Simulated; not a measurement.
# Ni2Se2, PBE: a self-consistent calculation at fixed positions

Program: an electronic-structure code (development build), plane waves with its own PAW datasets. The cell is a known structure type with other elements put in, then strained and with its atoms displaced. It was generated, and needn't be a real material.

## Input

Lengths are in Å, energies in eV and positions fractional. Keys for the starting density, mixing and convergence are left out.

```yaml
crystal:
  lattice:
    - [4.819365, -0.002128, -0.00281]
    - [-0.001322, 2.991686, -0.000129]
    - [-0.003048, -0.000225, 5.220557]
  atoms:
    - { symbol: Ni, position: [0.247279, 0.476792, 0.688912] }
    - { symbol: Ni, position: [0.775177, 0.492261, 0.329216] }
    - { symbol: Se, position: [0.268579, 0.034293, 0.172822] }
    - { symbol: Se, position: [0.7875, 0.002861, 0.835107] }
kpoints:
  mp_grid: { grid: [4, 6, 4], shift: [0.0, 0.5, 0.5] }
magnetization:
  spin_polarized: false
scf:
  occupations: { method: fermi_dirac, width: 0.0217 }
  lower_state_search: "off"
hamiltonian:
  pseudopotentials: { kind: paw }
  xc: pbe
basis:
  ecutwfc: 420
```

## Result

- Free energy: -22615.2964 eV per cell, -5653.8241 eV per atom (its zero depends on the PAW datasets)
- Energy extrapolated to zero smearing: -22615.2932 eV per cell
- Valence electrons: 68
- k-points at the start of the run: 48
- Spin: not polarised

Electrons near each atom are the smooth valence density's integral over a sphere (radii in Å: Ni 1.38, Se 1.40). The spheres may overlap, only waves up to 11 Å⁻¹ are summed, and the values aren't ionic charges.

| Atom | Electrons |
|---|---|
| Ni 1 | 17.07 |
| Ni 2 | 17.03 |
| Se 3 | 14.69 |
| Se 4 | 14.71 |

Long-wave Fourier components of the smooth valence density, as its integral over the cell times exp(-iG·r), in electrons:

| h k l | d, Å | Re | Im |
|---|---|---|---|
| 0 0 1 | 5.221 | -0.38 | 0.45 |
| 1 0 0 | 4.819 | 4.37 | -0.48 |
| 1 0 -1 | 3.543 | -6.20 | -2.87 |
| 1 0 1 | 3.539 | 5.34 | 0.80 |
| 0 1 0 | 2.992 | -5.62 | -5.15 |
| 0 0 2 | 2.610 | -26.2 | 2.34 |
| 0 1 -1 | 2.596 | 20.6 | 0.47 |
| 0 1 1 | 2.596 | 19.5 | -0.61 |
| 1 -1 0 | 2.543 | 2.04 | -0.02 |
| 1 1 0 | 2.541 | -4.13 | 0.13 |
| 2 0 0 | 2.410 | -40.6 | 9.60 |
| 1 0 -2 | 2.296 | 30.9 | -1.09 |
| 1 0 2 | 2.294 | -34.1 | 7.00 |
| 1 -1 -1 | 2.287 | 37.8 | -2.94 |

This state isn't known to be the ground state.
